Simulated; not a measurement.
# Hf2Te2Ge2, HSE06: a self-consistent calculation at fixed positions

Program: an electronic-structure code (development build), plane waves with its own PAW datasets. The cell is strained, with displaced atoms. It was generated, and needn't be a real material.

## Input

Lengths are in Å, energies in eV and positions fractional. Keys for the starting density, mixing and convergence are left out.

```yaml
crystal:
  lattice:
    - [3.828561, -0.067377, -0.014472]
    - [-0.067377, 3.921209, 0.055456]
    - [-0.031786, 0.121802, 8.492702]
  atoms:
    - { symbol: Hf, position: [0.994587, 0.509615, 0.242717] }
    - { symbol: Hf, position: [0.515359, 0.993082, 0.755217] }
    - { symbol: Te, position: [0.999741, 0.478008, 0.634155] }
    - { symbol: Te, position: [0.507189, 0.983422, 0.373067] }
    - { symbol: Ge, position: [0.980345, 0.965596, 0.999829] }
    - { symbol: Ge, position: [0.491521, 0.482785, 0.992224] }
kpoints:
  mp_grid: { grid: [3, 3, 1], shift: [0, 0, 0] }
magnetization:
  spin_polarized: false
scf:
  occupations: { method: fermi_dirac, width: 0.0261 }
hamiltonian:
  pseudopotentials: { kind: paw }
  xc: hse06
basis:
  ecutwfc: 420
```

## Result

The hybrid ran on the mesh above. Its free energy and density were then corrected to a 5×5×2 mesh, by adding the change that a PBE run showed between the two meshes.

- Free energy: -54008.0276 eV per cell, -9001.3379 eV per atom (its zero depends on the PAW datasets)
- Valence electrons: 112
- k-points at the start of the run: 5
- Spin: not polarised

Electrons near each atom are the smooth valence density's integral over a sphere (radii in Å: Hf 1.40, Te 1.40, Ge 1.40). The spheres may overlap, only waves up to 11 Å⁻¹ are summed, and the values aren't ionic charges.

| Atom | Electrons |
|---|---|
| Hf 1 | 23.88 |
| Hf 2 | 23.92 |
| Te 3 | 14.32 |
| Te 4 | 14.29 |
| Ge 5 | 13.13 |
| Ge 6 | 13.11 |

Long-wave Fourier components of the smooth valence density, as its integral over the cell times exp(-iG·r), in electrons:

| h k l | d, Å | Re | Im |
|---|---|---|---|
| 0 0 1 | 8.490 | 8.22 | 1.13 |
| 0 0 2 | 4.245 | -20.2 | 0.67 |
| 0 1 0 | 3.918 | -0.11 | 2.89 |
| 1 0 0 | 3.827 | 0.01 | 3.90 |
| 0 1 1 | 3.596 | 1.53 | 23.7 |
| 0 1 -1 | 3.520 | -3.09 | -20.6 |
| 1 0 -1 | 3.498 | 1.37 | 23.3 |
| 1 0 1 | 3.480 | -0.30 | -22.2 |
| 0 1 2 | 2.921 | -1.43 | 19.4 |
| 1 0 -2 | 2.852 | -0.43 | 20.0 |
| 0 1 -2 | 2.840 | 2.62 | -20.1 |
| 1 0 2 | 2.833 | -1.26 | -22.9 |
| 0 0 3 | 2.830 | 28.2 | 0.36 |
| 1 -1 0 | 2.786 | -31.6 | 1.86 |

This state isn't known to be the ground state.
